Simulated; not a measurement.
# Pb2Se2Zn2Fe2Sb2, PBE +U: a self-consistent calculation at fixed positions

Program: an electronic-structure code (development build), plane waves with its own PAW datasets. The cell is a stack of two films. It was generated, and needn't be a real material.

## Input

Lengths are in Å, energies in eV and positions fractional. Keys for the starting density, mixing and convergence are left out.

```yaml
crystal:
  lattice:
    - [4.156897, 0.027722, -0.027538]
    - [2.102457, 3.632589, -0.008523]
    - [-0.094813, 0.020856, 14.042589]
  atoms:
    - { symbol: Pb, position: [0.881702, 0.055224, 0.068239] }
    - { symbol: Pb, position: [0.195739, 0.415772, 0.33737] }
    - { symbol: Se, position: [0.539985, 0.700974, 0.211422] }
    - { symbol: Se, position: [0.850547, 0.069621, 0.485127] }
    - { symbol: Zn, position: [0.215237, 0.418047, 0.607904] }
    - { symbol: Zn, position: [0.526715, 0.73323, 0.807623] }
    - { symbol: Fe, position: [0.884259, 0.039425, 0.707688] }
    - { symbol: Fe, position: [0.21521, 0.399996, 0.913188] }
    - { symbol: Sb, position: [0.561462, 0.688524, 0.659631] }
    - { symbol: Sb, position: [0.900622, 0.050317, 0.857315] }
kpoints:
  mp_grid: { grid: [5, 5, 2], shift: [0.0, 0.5, 0.5] }
magnetization:
  spin_polarized: false
scf:
  occupations: { method: fermi_dirac }
  lower_state_search: "off"
hamiltonian:
  pseudopotentials: { kind: paw }
  xc: pbe
  hubbard:
    projectors: all-electron-ortho-atomic
    sites: [{ species: Fe, l: d, u_eff: 6.46 }]
basis:
  ecutwfc: 420
```

## Result

- Free energy: -63301.7218 eV per cell, -6330.1722 eV per atom (its zero depends on the PAW datasets)
- Energy extrapolated to zero smearing: -63301.6553 eV per cell
- Valence electrons: 146
- k-points at the start of the run: 25
- Spin: not polarised

Electrons near each atom are the smooth valence density's integral over a sphere (radii in Å: Pb 1.40, Se 1.40, Zn 1.40, Fe 1.40, Sb 1.40). The spheres may overlap, only waves up to 11 Å⁻¹ are summed, and the values aren't ionic charges.

| Atom | Electrons |
|---|---|
| Pb 1 | 11.90 |
| Pb 2 | 11.87 |
| Se 3 | 14.96 |
| Se 4 | 14.89 |
| Zn 5 | 11.54 |
| Zn 6 | 12.22 |
| Fe 7 | 16.47 |
| Fe 8 | 15.75 |
| Sb 9 | 13.89 |
| Sb 10 | 13.92 |

Eigenvalues of the Hubbard occupation matrices (for one spin):

- Fe 7 3d: 0.13 0.75 0.92 0.93 0.93
- Fe 8 3d: 0.06 0.80 0.87 0.92 0.95

Long-wave Fourier components of the smooth valence density, as its integral over the cell times exp(-iG·r), in electrons:

| h k l | d, Å | Re | Im |
|---|---|---|---|
| 0 0 1 | 14.042 | -1.04 | 31.5 |
| 0 0 2 | 7.021 | -16.6 | 0.66 |
| 0 0 3 | 4.681 | -3.08 | 10.6 |
| 1 1 0 | 3.625 | 17.6 | 7.56 |
| 0 1 0 | 3.619 | 6.99 | -0.62 |
| 1 0 0 | 3.584 | 8.70 | 8.80 |
| 1 1 -1 | 3.519 | 4.49 | -13.8 |
| 0 0 4 | 3.510 | -12.1 | 10.4 |
| 0 1 1 | 3.507 | 2.92 | 12.0 |
| 1 1 1 | 3.502 | -4.53 | 5.57 |
| 0 1 -1 | 3.501 | 0.22 | -8.68 |
| 1 0 -1 | 3.483 | 5.58 | -10.3 |
| 1 0 1 | 3.462 | -6.29 | 4.27 |
| 1 1 -2 | 3.235 | 12.8 | 34.0 |

A later search on this cell and these settings reached a lower state, so the state above isn't the ground state.
